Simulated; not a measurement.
# Th6Ge4, a composed functional: a self-consistent calculation at fixed positions

Program: an electronic-structure code (development build), plane waves with its own PAW datasets. The cell is strained, with displaced atoms. It was generated, and needn't be a real material.

## Input

Lengths are in Å, energies in eV and positions fractional. Keys for the starting density, mixing and convergence are left out.

```yaml
crystal:
  lattice:
    - [7.979815, 0.013937, 0.051129]
    - [0.013937, 7.852906, -0.014375]
    - [0.02697, -0.007583, 4.32692]
  atoms:
    - { symbol: Th, position: [0.00537, 0.998524, 0.009307] }
    - { symbol: Th, position: [0.519522, 0.464411, 0.993087] }
    - { symbol: Th, position: [0.173367, 0.685564, 0.519163] }
    - { symbol: Th, position: [0.326636, 0.179785, 0.460993] }
    - { symbol: Th, position: [0.803751, 0.288426, 0.522568] }
    - { symbol: Th, position: [0.672828, 0.797802, 0.562764] }
    - { symbol: Ge, position: [0.378397, 0.923452, 0.976832] }
    - { symbol: Ge, position: [0.09822, 0.376446, 0.007119] }
    - { symbol: Ge, position: [0.620148, 0.109271, 0.020742] }
    - { symbol: Ge, position: [0.900566, 0.627939, 0.975248] }
kpoints:
  mp_grid: { grid: [3, 3, 4], shift: [0.5, 0.5, 0.5] }
magnetization:
  spin_polarized: false
scf:
  occupations: { method: fermi_dirac, width: 0.1199 }
  lower_state_search: "off"
hamiltonian:
  pseudopotentials: { kind: paw }
  xc: { exchange: r2scan, correlation: pbesol }
basis:
  ecutwfc: 500
```

## Result

- Free energy: -96800.5772 eV per cell, -9680.0577 eV per atom (its zero depends on the PAW datasets)
- Energy extrapolated to zero smearing: -96800.3925 eV per cell
- Valence electrons: 128
- k-points at the start of the run: 18
- Spin: not polarised

Electrons near each atom are the smooth valence density's integral over a sphere (radii in Å: Th 1.40, Ge 1.40). The spheres may overlap, only waves up to 11 Å⁻¹ are summed, and the values aren't ionic charges.

| Atom | Electrons |
|---|---|
| Th 1 | 8.63 |
| Th 2 | 8.61 |
| Th 3 | 8.48 |
| Th 4 | 8.58 |
| Th 5 | 8.57 |
| Th 6 | 8.50 |
| Ge 7 | 13.26 |
| Ge 8 | 13.13 |
| Ge 9 | 13.35 |
| Ge 10 | 13.22 |

Long-wave Fourier components of the smooth valence density, as its integral over the cell times exp(-iG·r), in electrons:

| h k l | d, Å | Re | Im |
|---|---|---|---|
| 1 0 0 | 7.979 | 1.05 | 1.47 |
| 0 1 0 | 7.853 | 4.49 | -4.18 |
| 1 1 0 | 5.607 | -17.5 | 2.16 |
| 1 -1 0 | 5.587 | -17.6 | -6.58 |
| 0 0 1 | 4.327 | 33.4 | 4.10 |
| 2 0 0 | 3.990 | 5.27 | -3.01 |
| 0 2 0 | 3.926 | 1.62 | -1.81 |
| 1 0 1 | 3.824 | -0.06 | 0.85 |
| 0 1 -1 | 3.795 | 8.94 | -1.14 |
| 0 1 1 | 3.784 | -3.83 | -4.18 |
| 1 0 -1 | 3.784 | 5.17 | -0.14 |
| 2 1 0 | 3.562 | -15.3 | 3.58 |
| 2 -1 0 | 3.552 | 7.94 | 3.98 |
| 1 2 0 | 3.528 | 8.72 | -5.97 |

This state isn't known to be the ground state.
